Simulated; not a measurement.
# PdRhYSi2, PBE: a self-consistent calculation at fixed positions

Program: an electronic-structure code (development build), plane waves with its own PAW datasets. The cell is a crystal's, with a point defect. It was generated, and needn't be a real material.

## Input

Lengths are in Å, energies in eV and positions fractional. Keys for the starting density, mixing and convergence are left out.

```yaml
crystal:
  lattice:
    - [0.005217, 4.090726, -0.00613]
    - [4.075568, 0.005217, -0.001803]
    - [2.042611, 2.055514, -5.007303]
  atoms:
    - { symbol: Pd, position: [0.768388, 0.274414, 0.477989] }
    - { symbol: Rh, position: [0.209175, 0.736822, 0.527285] }
    - { symbol: "Y", position: [0.987158, 0.968835, 0.983658] }
    - { symbol: Si, position: [0.31948, 0.357158, 0.287324] }
    - { symbol: Si, position: [0.608223, 0.625361, 0.741533] }
kpoints:
  mp_grid: { grid: [5, 5, 4], shift: [0.0, 0.0, 0.5] }
magnetization:
  spin_polarized: false
scf:
  occupations: { method: fermi_dirac, width: 0.0982 }
  lower_state_search: "off"
hamiltonian:
  pseudopotentials: { kind: paw }
  xc: pbe
basis:
  ecutwfc: 420
```

## Result

- Free energy: -18500.0112 eV per cell, -3700.0022 eV per atom (its zero depends on the PAW datasets)
- Energy extrapolated to zero smearing: -18499.9658 eV per cell
- Valence electrons: 54
- k-points at the start of the run: 50
- Spin: not polarised

Electrons near each atom are the smooth valence density's integral over a sphere (radii in Å: Pd 1.40, Rh 1.40, Y 1.40, Si 1.40). The spheres may overlap, only waves up to 11 Å⁻¹ are summed, and the values aren't ionic charges.

| Atom | Electrons |
|---|---|
| Pd 1 | 17.84 |
| Rh 2 | 16.73 |
| Y 3 | 8.85 |
| Si 4 | 4.15 |
| Si 5 | 3.88 |

Long-wave Fourier components of the smooth valence density, as its integral over the cell times exp(-iG·r), in electrons:

| h k l | d, Å | Re | Im |
|---|---|---|---|
| 0 0 1 | 5.003 | -21.8 | 1.23 |
| 1 0 1 | 3.791 | 3.23 | -0.10 |
| 1 0 0 | 3.783 | 9.22 | 1.27 |
| 0 1 1 | 3.776 | 3.04 | 3.02 |
| 0 1 0 | 3.773 | 0.93 | 0.38 |
| 1 1 1 | 2.891 | -15.0 | 1.98 |
| 1 -1 0 | 2.884 | -14.7 | -2.45 |
| 1 0 2 | 2.589 | 2.73 | 2.07 |
| 0 1 2 | 2.582 | 8.71 | 0.43 |
| 1 0 -1 | 2.581 | -1.11 | -1.14 |
| 0 1 -1 | 2.580 | 10.6 | 1.32 |
| 1 1 2 | 2.506 | 22.3 | 1.90 |
| 0 0 2 | 2.502 | 20.8 | 0.72 |
| 1 1 0 | 2.500 | 21.6 | 1.39 |

This state isn't known to be the ground state.
